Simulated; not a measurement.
# Li, r2SCAN: a self-consistent calculation at fixed positions

Program: an electronic-structure code (development build), plane waves with its own PAW datasets. The system is an isolated atom, molecule or cluster in a periodic box.

## Input

Lengths are in Å, energies in eV and positions fractional. Keys for the starting density, mixing and convergence are left out.

```yaml
crystal:
  lattice:
    - [8.470041, 0.0, 0.0]
    - [0.0, 8.923965, 0.0]
    - [0.0, 0.0, 10.848151]
  atoms:
    - { symbol: Li, position: [0.312997, 0.423496, 0.999631] }
kpoints:
  mp_grid: { grid: [1, 1, 1], shift: [0.0, 0.0, 0.0] }
magnetization:
  spin_polarized: false
scf:
  occupations: { method: fermi_dirac }
  lower_state_search: "off"
hamiltonian:
  pseudopotentials: { kind: paw }
  xc: r2scan
basis:
  ecutwfc: 500
```

## Result

- Free energy: -203.3823 eV per cell, -203.3823 eV per atom (its zero depends on the PAW datasets)
- Energy extrapolated to zero smearing: -203.3130 eV per cell
- Valence electrons: 3
- k-points at the start of the run: 1
- Spin: not polarised

Electrons near each atom are the smooth valence density's integral over a sphere (radii in Å: Li 1.40). The spheres may overlap, only waves up to 11 Å⁻¹ are summed, and the values aren't ionic charges.

| Atom | Electrons |
|---|---|
| Li 1 | 2.17 |

Long-wave Fourier components of the smooth valence density, as its integral over the cell times exp(-iG·r), in electrons:

| h k l | d, Å | Re | Im |
|---|---|---|---|
| 0 0 1 | 10.848 | 2.71 | 0.01 |
| 0 1 0 | 8.924 | -2.29 | -1.19 |
| 1 0 0 | 8.470 | -0.98 | -2.34 |
| 0 1 1 | 6.892 | -2.13 | -1.12 |
| 0 1 -1 | 6.892 | -2.14 | -1.11 |
| 1 0 1 | 6.676 | -0.91 | -2.19 |
| 1 0 -1 | 6.676 | -0.92 | -2.19 |
| 1 1 0 | 6.143 | -0.20 | 2.29 |
| 1 -1 0 | 6.143 | 1.77 | 1.47 |
| 0 0 2 | 5.424 | 2.23 | 0.01 |
| 1 1 1 | 5.346 | -0.19 | 2.19 |
| 1 1 -1 | 5.346 | -0.18 | 2.19 |
| 1 -1 1 | 5.346 | 1.68 | 1.41 |
| 1 -1 -1 | 5.346 | 1.69 | 1.40 |

This state isn't known to be the ground state.
